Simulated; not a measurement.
# Au2Si2Er, a composed functional +U: a self-consistent calculation at fixed positions

Program: an electronic-structure code (development build), plane waves with its own PAW datasets. The cell is a crystal's, with a point defect. It was generated, and needn't be a real material.

## Input

Lengths are in Å, energies in eV and positions fractional. Keys for the starting density, mixing and convergence are left out.

```yaml
crystal:
  lattice:
    - [-0.060957, 4.332097, -0.002357]
    - [4.177022, -0.060957, -0.017687]
    - [2.079436, 2.138422, -5.157325]
  atoms:
    - { symbol: Au, position: [0.38989, 0.388841, 0.230463] }
    - { symbol: Si, position: [0.610755, 0.605378, 0.765465] }
    - { symbol: Er, position: [0.007405, 0.993989, 0.996824] }
    - { symbol: Au, position: [0.75551, 0.24259, 0.499842] }
    - { symbol: Si, position: [0.253227, 0.757713, 0.491389] }
kpoints:
  mp_grid: { grid: [5, 5, 4], shift: [0.0, 0.5, 0.5] }
magnetization:
  spin_polarized: false
scf:
  occupations: { method: fermi_dirac, width: 0.0803 }
hamiltonian:
  pseudopotentials: { kind: paw }
  xc: { exchange: r2scan, correlation: pbe }
  hubbard:
    projectors: all-electron-ortho-atomic
    sites: [{ species: Er, l: f, u: 4.57, j: 0.89 }]
basis:
  ecutwfc: 500
```

## Result

- Free energy: -39696.4424 eV per cell, -7939.2885 eV per atom (its zero depends on the PAW datasets)
- Energy extrapolated to zero smearing: -39696.4080 eV per cell
- Valence electrons: 68
- k-points at the start of the run: 50
- Spin: not polarised

Electrons near each atom are the smooth valence density's integral over a sphere (radii in Å: Au 1.40, Si 1.40, Er 1.40). The spheres may overlap, only waves up to 11 Å⁻¹ are summed, and the values aren't ionic charges.

| Atom | Electrons |
|---|---|
| Au 1 | 18.26 |
| Si 2 | 3.59 |
| Er 3 | 19.94 |
| Au 4 | 18.15 |
| Si 5 | 3.41 |

Eigenvalues of the Hubbard occupation matrices (for one spin):

- Er 3 4f: 0.01 0.93 0.97 0.98 1.00 1.00 1.00

Long-wave Fourier components of the smooth valence density, as the integral over the cell of the density times exp(-iG·r), in electrons:

| h k l | d, Å | Re | Im |
|---|---|---|---|
| 0 0 1 | 5.147 | 2.30 | -13.0 |
| 1 0 1 | 3.994 | 4.59 | -4.40 |
| 1 0 0 | 3.990 | 4.86 | 3.72 |
| 0 1 1 | 3.881 | 4.43 | 21.4 |
| 0 1 0 | 3.858 | 5.18 | -19.5 |
| 1 -1 0 | 3.050 | 14.6 | -0.42 |
| 1 1 1 | 2.964 | 14.3 | -0.53 |
| 1 0 2 | 2.691 | 20.6 | 17.7 |
| 1 0 -1 | 2.688 | 19.2 | -19.0 |
| 0 1 2 | 2.662 | 20.4 | -0.78 |
| 0 1 -1 | 2.640 | 18.7 | 1.82 |
| 1 -1 -1 | 2.630 | 25.5 | 7.31 |
| 1 -1 1 | 2.618 | 25.3 | -11.2 |
| 1 1 2 | 2.576 | 24.4 | -8.88 |

This state isn't known to be the ground state. Spin polarisation was switched off, and a magnetic state may lie much lower.
